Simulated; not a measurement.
# O2F4Sn4, a composed functional: a self-consistent calculation at fixed positions

Program: an electronic-structure code (development build), plane waves with its own PAW datasets. The cell matches entry 2106752 of the Crystallography Open Database, at 1.047 times its volume per atom.

## Input

Lengths are in Å, energies in eV and positions fractional. Keys for the starting density, mixing and convergence are left out.

```yaml
crystal:
  lattice:
    - [4.720034, 4.100581, 0.0]
    - [4.720034, -4.100581, 0.0]
    - [0.708198, 0.0, -5.10374]
  atoms:
    - { symbol: O, position: [0.392, 0.392, 0.697] }
    - { symbol: O, position: [0.608, 0.608, 0.303] }
    - { symbol: F, position: [0.854, 0.496, 0.801] }
    - { symbol: F, position: [0.504, 0.146, 0.199] }
    - { symbol: F, position: [0.146, 0.504, 0.199] }
    - { symbol: F, position: [0.496, 0.854, 0.801] }
    - { symbol: Sn, position: [0.2964, 0.7036, 0.5] }
    - { symbol: Sn, position: [0.7036, 0.2964, 0.5] }
    - { symbol: Sn, position: [0.2167, 0.2167, 0.9857] }
    - { symbol: Sn, position: [0.7833, 0.7833, 0.0143] }
kpoints:
  mp_grid: { grid: [3, 3, 4], shift: [0.0, 0.0, 0.5] }
magnetization:
  spin_polarized: false
scf:
  occupations: { method: fermi_dirac }
  lower_state_search: "off"
hamiltonian:
  pseudopotentials: { kind: paw }
  xc: { exchange: { slater: 0.59, rpw86: 0.41 }, correlation: lyp }
basis:
  ecutwfc: 420
```

## Result

- Free energy: -27999.8375 eV per cell, -2799.9837 eV per atom (its zero depends on the PAW datasets)
- Energy extrapolated to zero smearing: -27999.8375 eV per cell
- Valence electrons: 96
- k-points at the start of the run: 12
- Spin: not polarised

Electrons near each atom are the smooth valence density's integral over a sphere (radii in Å: O 0.95, F 0.96, Sn 1.40). The spheres may overlap, only waves up to 11 Å⁻¹ are summed, and the values aren't ionic charges.

| Atom | Electrons |
|---|---|
| O 1 | 5.68 |
| O 2 | 5.68 |
| F 3 | 6.65 |
| F 4 | 6.65 |
| F 5 | 6.65 |
| F 6 | 6.65 |
| Sn 7 | 12.12 |
| Sn 8 | 12.12 |
| Sn 9 | 12.17 |
| Sn 10 | 12.17 |

Long-wave Fourier components of the smooth valence density, as its integral over the cell times exp(-iG·r), in electrons:

| h k l | d, Å | Re | Im |
|---|---|---|---|
| 0 1 0 | 6.166 | -15.8 | 0.00 |
| 1 0 0 | 6.166 | -15.8 | 0.00 |
| 0 0 1 | 5.104 | 4.49 | 0.00 |
| 1 1 0 | 4.675 | -10.7 | 0.00 |
| 0 1 1 | 4.119 | 9.89 | 0.00 |
| 1 0 1 | 4.119 | 9.89 | 0.00 |
| 1 -1 0 | 4.101 | -1.75 | 0.00 |
| 0 1 -1 | 3.767 | 11.6 | 0.00 |
| 1 0 -1 | 3.767 | 11.6 | 0.00 |
| 1 1 1 | 3.711 | -31.1 | 0.00 |
| 1 1 -1 | 3.233 | -46.8 | 0.00 |
| 1 -1 1 | 3.197 | 23.8 | 0.00 |
| 1 -1 -1 | 3.197 | 23.8 | 0.00 |
| 0 2 0 | 3.083 | -18.7 | 0.00 |

This state isn't known to be the ground state.
